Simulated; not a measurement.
# KNaO4Pr2, a composed functional: a self-consistent calculation at fixed positions

Program: an electronic-structure code (development build), plane waves with its own PAW datasets. The cell is a crystal's, with a point defect. It was generated, and needn't be a real material.

## Input

Lengths are in Å, energies in eV and positions fractional. Keys for the starting density, mixing and convergence are left out.

```yaml
crystal:
  lattice:
    - [5.320331, 3.0622, -0.057079]
    - [-1.76597, 3.049255, -0.00822]
    - [-0.045459, -2.07529, 6.028086]
  atoms:
    - { symbol: K, position: [0.005451, 0.989354, 0.9874] }
    - { symbol: Na, position: [0.502654, 0.497271, 0.001104] }
    - { symbol: O, position: [0.108998, 0.366275, 0.706974] }
    - { symbol: O, position: [0.619383, 0.86157, 0.683404] }
    - { symbol: O, position: [0.390347, 0.140223, 0.322088] }
    - { symbol: O, position: [0.90169, 0.647853, 0.314229] }
    - { symbol: Pr, position: [0.258732, 0.737122, 0.50298] }
    - { symbol: Pr, position: [0.74607, 0.244307, 0.488692] }
kpoints:
  mp_grid: { grid: [3, 5, 3], shift: [0.5, 0.0, 0.5] }
magnetization:
  spin_polarized: false
scf:
  occupations: { method: gaussian, width: 0.1274 }
  lower_state_search: standard
hamiltonian:
  pseudopotentials: { kind: paw }
  xc: { exchange: r2scan, correlation: pbe }
total_charge: -2
basis:
  ecutwfc: 500
```

## Result

- Free energy: -19186.1893 eV per cell, -2398.2737 eV per atom (its zero depends on the PAW datasets)
- Energy extrapolated to zero smearing: -19186.1448 eV per cell
- Valence electrons: 70
- k-points at the start of the run: 23
- Spin: not polarised

Electrons near each atom are the smooth valence density's integral over a sphere (radii in Å: K 1.40, Na 1.40, O 0.95, Pr 1.40). The spheres may overlap, only waves up to 11 Å⁻¹ are summed, and the values aren't ionic charges.

| Atom | Electrons |
|---|---|
| K 1 | 8.04 |
| Na 2 | 8.38 |
| O 3 | 5.75 |
| O 4 | 5.77 |
| O 5 | 5.79 |
| O 6 | 5.77 |
| Pr 7 | 10.86 |
| Pr 8 | 10.87 |

Long-wave Fourier components of the smooth valence density, as its integral over the cell times exp(-iG·r), in electrons:

| h k l | d, Å | Re | Im |
|---|---|---|---|
| 1 0 0 | 6.032 | -0.95 | -0.13 |
| 0 0 1 | 6.014 | -13.5 | 0.34 |
| 1 0 -1 | 4.719 | -0.26 | -1.12 |
| 1 0 1 | 3.912 | 0.43 | 0.32 |
| 0 1 -1 | 3.386 | -1.29 | -0.26 |
| 0 1 0 | 3.377 | -1.51 | 0.47 |
| 1 -1 0 | 3.019 | 0.08 | 0.14 |
| 2 0 0 | 3.016 | 3.92 | -0.52 |
| 1 1 -1 | 3.016 | 3.68 | -0.41 |
| 0 0 2 | 3.007 | 10.1 | 2.47 |
| 2 0 -1 | 2.922 | 4.82 | -1.15 |
| 1 0 -2 | 2.916 | -3.73 | -1.19 |
| 1 -1 1 | 2.893 | 5.56 | -0.06 |
| 1 1 0 | 2.880 | 4.59 | 1.63 |

This state isn't known to be the ground state.
